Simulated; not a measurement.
# Lu2K2S4, r2SCAN: a self-consistent calculation at fixed positions

Program: an electronic-structure code (development build), plane waves with its own PAW datasets. The cell is strained, with displaced atoms. It was generated, and needn't be a real material.

## Input

Lengths are in Å, energies in eV and positions fractional. Keys for the starting density, mixing and convergence are left out.

```yaml
crystal:
  lattice:
    - [5.923523, 3.513756, 0.081176]
    - [-1.95451, 3.479119, 0.01258]
    - [2.037825, 1.234626, 7.678407]
  atoms:
    - { symbol: Lu, position: [0.016251, 0.473023, 0.501651] }
    - { symbol: Lu, position: [0.51418, 0.020462, 0.506981] }
    - { symbol: K, position: [0.019735, 0.008149, 0.993731] }
    - { symbol: K, position: [0.506978, 0.509245, 0.978812] }
    - { symbol: S, position: [0.272133, 0.454934, 0.716411] }
    - { symbol: S, position: [0.782685, 0.993349, 0.69376] }
    - { symbol: S, position: [0.237114, 0.971967, 0.275943] }
    - { symbol: S, position: [0.734146, 0.490687, 0.2918] }
kpoints:
  mp_grid: { grid: [3, 5, 3], shift: [0.5, 0.0, 0.5] }
magnetization:
  spin_polarized: false
scf:
  occupations: { method: fermi_dirac }
  lower_state_search: "off"
hamiltonian:
  pseudopotentials: { kind: paw }
  xc: r2scan
basis:
  ecutwfc: 500
```

## Result

- Free energy: -36211.9819 eV per cell, -4526.4977 eV per atom (its zero depends on the PAW datasets)
- Energy extrapolated to zero smearing: -36211.9819 eV per cell
- Valence electrons: 92
- k-points at the start of the run: 23
- Spin: not polarised

Electrons near each atom are the smooth valence density's integral over a sphere (radii in Å: Lu 1.40, K 1.40, S 1.32). The spheres may overlap, only waves up to 11 Å⁻¹ are summed, and the values aren't ionic charges.

| Atom | Electrons |
|---|---|
| Lu 1 | 22.69 |
| Lu 2 | 22.71 |
| K 3 | 7.86 |
| K 4 | 7.85 |
| S 5 | 5.41 |
| S 6 | 5.42 |
| S 7 | 5.33 |
| S 8 | 5.35 |

Long-wave Fourier components of the smooth valence density, as its integral over the cell times exp(-iG·r), in electrons:

| h k l | d, Å | Re | Im |
|---|---|---|---|
| 0 0 1 | 7.650 | -35.7 | 2.34 |
| 1 0 0 | 6.552 | 0.16 | -0.98 |
| 1 0 1 | 5.964 | -0.05 | -2.55 |
| 1 0 -1 | 4.358 | -0.16 | -0.27 |
| 0 1 0 | 3.989 | 0.24 | -6.30 |
| 1 0 2 | 3.860 | 0.41 | 0.00 |
| 0 0 2 | 3.825 | 37.1 | -0.91 |
| 0 1 1 | 3.546 | 1.13 | 5.75 |
| 0 1 -1 | 3.529 | -1.54 | 5.65 |
| 1 1 0 | 3.439 | -23.6 | 1.28 |
| 2 0 1 | 3.416 | -24.8 | 7.02 |
| 1 -1 0 | 3.377 | -22.6 | 3.49 |
| 1 1 1 | 3.352 | 34.2 | -5.97 |
| 1 -1 1 | 3.281 | 33.9 | -2.64 |

This state isn't known to be the ground state.
